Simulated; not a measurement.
# H8Al7Sr4, r2SCAN: a self-consistent calculation at fixed positions

Program: an electronic-structure code (development build), plane waves with its own PAW datasets. The cell is a crystal's, with a point defect. It was generated, and needn't be a real material.

## Input

Lengths are in Å, energies in eV and positions fractional. Keys for the starting density, mixing and convergence are left out.

```yaml
crystal:
  lattice:
    - [4.679638, 8.056331, -0.013751]
    - [-4.595182, 8.007571, -0.010316]
    - [-0.001792, -0.007249, 4.80524]
  atoms:
    - { symbol: H, position: [0.164711, 0.171354, 0.093287] }
    - { symbol: H, position: [0.173176, 0.658967, 0.095257] }
    - { symbol: H, position: [0.667743, 0.169791, 0.099334] }
    - { symbol: H, position: [0.658679, 0.6715, 0.100666] }
    - { symbol: H, position: [0.330622, 0.340392, 0.89845] }
    - { symbol: H, position: [0.331084, 0.83396, 0.903668] }
    - { symbol: H, position: [0.830012, 0.338947, 0.915014] }
    - { symbol: H, position: [0.832026, 0.834816, 0.89355] }
    - { symbol: Al, position: [0.168226, 0.162631, 0.458577] }
    - { symbol: Al, position: [0.662256, 0.168299, 0.45346] }
    - { symbol: Al, position: [0.660155, 0.661824, 0.455284] }
    - { symbol: Al, position: [0.33312, 0.331718, 0.538583] }
    - { symbol: Al, position: [0.342112, 0.827957, 0.533405] }
    - { symbol: Al, position: [0.832959, 0.336629, 0.541071] }
    - { symbol: Al, position: [0.831411, 0.833395, 0.545074] }
    - { symbol: Sr, position: [0.997484, 0.005604, 0.008588] }
    - { symbol: Sr, position: [0.998467, 0.50098, 0.00014] }
    - { symbol: Sr, position: [0.497203, 0.998836, 0.996701] }
    - { symbol: Sr, position: [0.498024, 0.500259, 0.99501] }
kpoints:
  mp_grid: { grid: [3, 3, 4], shift: [0.0, 0.5, 0.5] }
magnetization:
  spin_polarized: false
scf:
  occupations: { method: fermi_dirac }
  lower_state_search: "off"
hamiltonian:
  pseudopotentials: { kind: paw }
  xc: r2scan
basis:
  ecutwfc: 500
```

## Result

- Free energy: -18135.4939 eV per cell, -954.4997 eV per atom (its zero depends on the PAW datasets)
- Energy extrapolated to zero smearing: -18135.4418 eV per cell
- Valence electrons: 69
- k-points at the start of the run: 18
- Spin: not polarised

Electrons near each atom are the smooth valence density's integral over a sphere (radii in Å: H 0.66, Al 1.40, Sr 1.40). The spheres may overlap, only waves up to 11 Å⁻¹ are summed, and the values aren't ionic charges.

| Atom | Electrons |
|---|---|
| H 1 | 0.67 |
| H 2 | 0.59 |
| H 3 | 0.68 |
| H 4 | 0.68 |
| H 5 | 0.67 |
| H 6 | 0.66 |
| H 7 | 0.65 |
| H 8 | 0.68 |
| Al 9 | 2.08 |
| Al 10 | 2.11 |
| Al 11 | 2.15 |
| Al 12 | 2.00 |
| Al 13 | 2.00 |
| Al 14 | 2.08 |
| Al 15 | 2.02 |
| Sr 16 | 7.95 |
| Sr 17 | 7.96 |
| Sr 18 | 7.97 |
| Sr 19 | 7.97 |

Long-wave Fourier components of the smooth valence density, as its integral over the cell times exp(-iG·r), in electrons:

| h k l | d, Å | Re | Im |
|---|---|---|---|
| 1 0 0 | 8.069 | -1.55 | 1.96 |
| 1 1 0 | 8.032 | -1.12 | -2.50 |
| 0 1 0 | 7.995 | 0.92 | -2.17 |
| 0 0 1 | 4.805 | 22.4 | 0.10 |
| 2 1 0 | 4.658 | -1.39 | 0.23 |
| 1 -1 0 | 4.637 | 1.35 | 0.47 |
| 1 2 0 | 4.616 | 1.32 | -0.55 |
| 1 0 -1 | 4.132 | 0.63 | -0.83 |
| 1 1 -1 | 4.129 | 1.12 | 1.30 |
| 1 0 1 | 4.125 | 1.03 | -1.68 |
| 0 1 -1 | 4.120 | -0.45 | 1.48 |
| 1 1 1 | 4.118 | 0.38 | 0.70 |
| 0 1 1 | 4.117 | -1.07 | 0.51 |
| 2 0 0 | 4.034 | 16.9 | 1.45 |

This state isn't known to be the ground state.
